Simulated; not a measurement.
# Se2Ti, PBE: a self-consistent calculation at fixed positions

Program: an electronic-structure code (development build), plane waves with its own PAW datasets. The cell matches entry 1537860 of the Crystallography Open Database, at 1.010 times its volume per atom.

## Input

Lengths are in Å, energies in eV and positions fractional. Keys for the starting density, mixing and convergence are left out.

```yaml
crystal:
  lattice:
    - [3.559565, 0.0, 0.0]
    - [-1.779782, 3.082675, 0.0]
    - [0.0, 0.0, 6.017551]
  atoms:
    - { symbol: Se, position: [0.3333, 0.6667, 0.25] }
    - { symbol: Se, position: [0.6667, 0.3333, 0.75] }
    - { symbol: Ti, position: [0.0, 0.0, 0.0] }
kpoints:
  mp_grid: { grid: [6, 6, 3], shift: [0.0, 0.0, 0.5] }
magnetization:
  spin_polarized: false
scf:
  occupations: { method: gaussian, width: 0.0414 }
  lower_state_search: "off"
hamiltonian:
  pseudopotentials: { kind: paw }
  xc: pbe
basis:
  ecutwfc: 420
```

## Result

- Free energy: -13441.1541 eV per cell, -4480.3847 eV per atom (its zero depends on the PAW datasets)
- Energy extrapolated to zero smearing: -13441.1531 eV per cell
- Valence electrons: 44
- k-points at the start of the run: 34
- Spin: not polarised

Electrons near each atom are the smooth valence density's integral over a sphere (radii in Å: Se 1.40, Ti 1.40). The spheres may overlap, only waves up to 11 Å⁻¹ are summed, and the values aren't ionic charges.

| Atom | Electrons |
|---|---|
| Se 1 | 15.08 |
| Se 2 | 15.08 |
| Ti 3 | 11.04 |

Long-wave Fourier components of the smooth valence density, as its integral over the cell times exp(-iG·r), in electrons:

| h k l | d, Å | Re | Im |
|---|---|---|---|
| 0 0 1 | 6.018 | 10.3 | 0.00 |
| 0 1 0 | 3.083 | -3.69 | 0.00 |
| 1 0 0 | 3.083 | -3.69 | 0.00 |
| 1 -1 0 | 3.083 | -3.71 | 0.00 |
| 0 0 2 | 3.009 | -14.5 | 0.00 |
| 0 1 1 | 2.744 | 24.4 | 0.00 |
| 0 1 -1 | 2.744 | -11.1 | 0.00 |
| 1 0 1 | 2.744 | -11.1 | 0.00 |
| 1 0 -1 | 2.744 | 24.4 | 0.00 |
| 1 -1 1 | 2.744 | 24.4 | 0.00 |
| 1 -1 -1 | 2.744 | -11.1 | 0.00 |
| 0 1 2 | 2.153 | 13.7 | 0.00 |
| 0 1 -2 | 2.153 | 13.5 | 0.00 |
| 1 0 2 | 2.153 | 13.5 | 0.00 |

This state isn't known to be the ground state.
